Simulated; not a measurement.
# Pr2Co2AlC, PBE: a self-consistent calculation at fixed positions

Program: an electronic-structure code (development build), plane waves with its own PAW datasets. The cell is strained, with displaced atoms. It was generated, and needn't be a real material.

## Input

Lengths are in Å, energies in eV and positions fractional. Keys for the starting density, mixing and convergence are left out.

```yaml
crystal:
  lattice:
    - [-2.085089, 2.953426, 4.349817]
    - [4.208386, 0.051386, -0.017693]
    - [2.161194, 3.092728, -4.410607]
  atoms:
    - { symbol: Pr, position: [0.187298, 0.694895, 0.796312] }
    - { symbol: Pr, position: [0.817672, 0.298778, 0.192946] }
    - { symbol: Co, position: [0.296966, 0.998119, 0.307468] }
    - { symbol: Co, position: [0.711899, 0.974953, 0.711077] }
    - { symbol: Al, position: [0.511156, 0.509512, 0.510697] }
    - { symbol: C, position: [0.982776, 0.974321, 0.001505] }
kpoints:
  mp_grid: { grid: [4, 5, 4], shift: [0.0, 0.5, 0.5] }
magnetization:
  spin_polarized: true
scf:
  occupations: { method: fermi_dirac }
hamiltonian:
  pseudopotentials: { kind: paw }
  xc: pbe
basis:
  ecutwfc: 420
```

## Result

- Free energy: -24911.8259 eV per cell, -4151.9710 eV per atom (its zero depends on the PAW datasets)
- Energy extrapolated to zero smearing: -24911.6019 eV per cell
- Valence electrons: 67
- k-points at the start of the run: 40
- Spin: collinear
- Total spin moment of the cell: about 4.5 μB

Electrons near each atom are the smooth valence density's integral over a sphere (radii in Å: Pr 1.40, Co 1.39, Al 1.40, C 1.06). The spheres may overlap, only waves up to 11 Å⁻¹ are summed, and the values aren't ionic charges. The spin moments are the program's own, from other spheres that don't overlap.

| Atom | Electrons | Spin moment, μB |
|---|---|---|
| Pr 1 | 10.44 | 2.05 |
| Pr 2 | 10.48 | 2.00 |
| Co 3 | 17.05 | -0.13 |
| Co 4 | 17.39 | 0.00 |
| Al 5 | 2.31 | 0.00 |
| C 6 | 3.96 | 0.00 |

Long-wave Fourier components of the smooth valence density, as its integral over the cell times exp(-iG·r), in electrons:

| h k l | d, Å | Re | Im |
|---|---|---|---|
| 0 0 1 | 5.018 | -1.52 | 0.81 |
| 1 0 0 | 4.926 | 0.94 | 0.59 |
| 1 0 -1 | 4.371 | 21.5 | 1.90 |
| 1 -1 -1 | 3.803 | 23.7 | -1.31 |
| 0 1 0 | 3.779 | 24.8 | 2.82 |
| 0 1 1 | 3.494 | -20.1 | -0.70 |
| 1 -1 0 | 3.414 | -14.9 | 0.92 |
| 1 0 1 | 3.022 | -6.99 | 2.22 |
| 1 -1 -2 | 2.754 | 0.16 | -0.81 |
| 1 1 0 | 2.705 | 1.52 | 0.09 |
| 0 1 -1 | 2.696 | 4.59 | -0.52 |
| 2 -1 -1 | 2.684 | 5.11 | -0.10 |
| 1 0 -2 | 2.645 | -14.0 | 0.22 |
| 2 0 -1 | 2.604 | -11.8 | 0.97 |

This state isn't known to be the ground state. An open f shell has many self-consistent states, and a run often ends in a higher one.
